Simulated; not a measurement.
# ZnMgC2O6, revPBE: a self-consistent calculation at fixed positions

Program: an electronic-structure code (development build), plane waves with its own PAW datasets. The cell is a known structure type with other elements put in, then strained and with its atoms displaced. It was generated, and needn't be a real material.

## Input

Lengths are in Å, energies in eV and positions fractional. Keys for the starting density, mixing and convergence are left out.

```yaml
crystal:
  lattice:
    - [2.410776, 4.083823, 0.048652]
    - [-2.304372, 4.022391, 0.028546]
    - [-0.013524, -2.653426, 5.072927]
  atoms:
    - { symbol: Zn, position: [0.957249, 0.997052, 0.982232] }
    - { symbol: Mg, position: [0.487612, 0.509554, 0.492441] }
    - { symbol: C, position: [0.261371, 0.216851, 0.735834] }
    - { symbol: C, position: [0.741849, 0.771502, 0.270165] }
    - { symbol: O, position: [0.788459, 0.763133, 0.837596] }
    - { symbol: O, position: [0.294431, 0.769848, 0.869191] }
    - { symbol: O, position: [0.746116, 0.293913, 0.80952] }
    - { symbol: O, position: [0.244583, 0.244217, 0.176607] }
    - { symbol: O, position: [0.677927, 0.244212, 0.12859] }
    - { symbol: O, position: [0.242697, 0.692495, 0.16029] }
kpoints:
  mp_grid: { grid: [5, 5, 4], shift: [0.0, 0.5, 0.0] }
magnetization:
  spin_polarized: false
scf:
  occupations: { method: cold, width: 0.021 }
  lower_state_search: "off"
hamiltonian:
  pseudopotentials: { kind: paw }
  xc: revpbe
basis:
  ecutwfc: 420
```

## Result

- Free energy: -9128.5687 eV per cell, -912.8569 eV per atom (its zero depends on the PAW datasets)
- Energy extrapolated to zero smearing: -9128.5688 eV per cell
- Valence electrons: 66
- k-points at the start of the run: 51
- Spin: not polarised

Electrons near each atom are the smooth valence density's integral over a sphere (radii in Å: Zn 1.40, Mg 1.40, C 1.06, O 0.95). The spheres may overlap, only waves up to 11 Å⁻¹ are summed, and the values aren't ionic charges.

| Atom | Electrons |
|---|---|
| Zn 1 | 17.20 |
| Mg 2 | 9.33 |
| C 3 | 2.82 |
| C 4 | 2.83 |
| O 5 | 5.84 |
| O 6 | 5.60 |
| O 7 | 5.61 |
| O 8 | 5.46 |
| O 9 | 5.72 |
| O 10 | 5.55 |

Long-wave Fourier components of the smooth valence density, as its integral over the cell times exp(-iG·r), in electrons:

| h k l | d, Å | Re | Im |
|---|---|---|---|
| 0 0 1 | 5.098 | 18.5 | 1.06 |
| 1 0 0 | 3.996 | -1.23 | 1.51 |
| 0 1 0 | 3.898 | 0.68 | 0.46 |
| 1 1 -1 | 3.898 | 2.71 | 2.15 |
| 1 1 0 | 3.608 | 19.7 | 4.87 |
| 1 0 -1 | 3.603 | 20.4 | -0.12 |
| 0 1 -1 | 3.561 | 18.2 | -1.59 |
| 1 0 1 | 2.827 | 7.45 | 4.16 |
| 0 1 1 | 2.777 | 11.2 | 2.52 |
| 1 1 -2 | 2.755 | 13.0 | 0.67 |
| 0 0 2 | 2.549 | 1.38 | 1.97 |
| 1 1 1 | 2.464 | 8.46 | 4.45 |
| 1 0 -2 | 2.437 | 6.38 | -1.03 |
| 0 1 -2 | 2.433 | 10.1 | 0.12 |

This state isn't known to be the ground state.
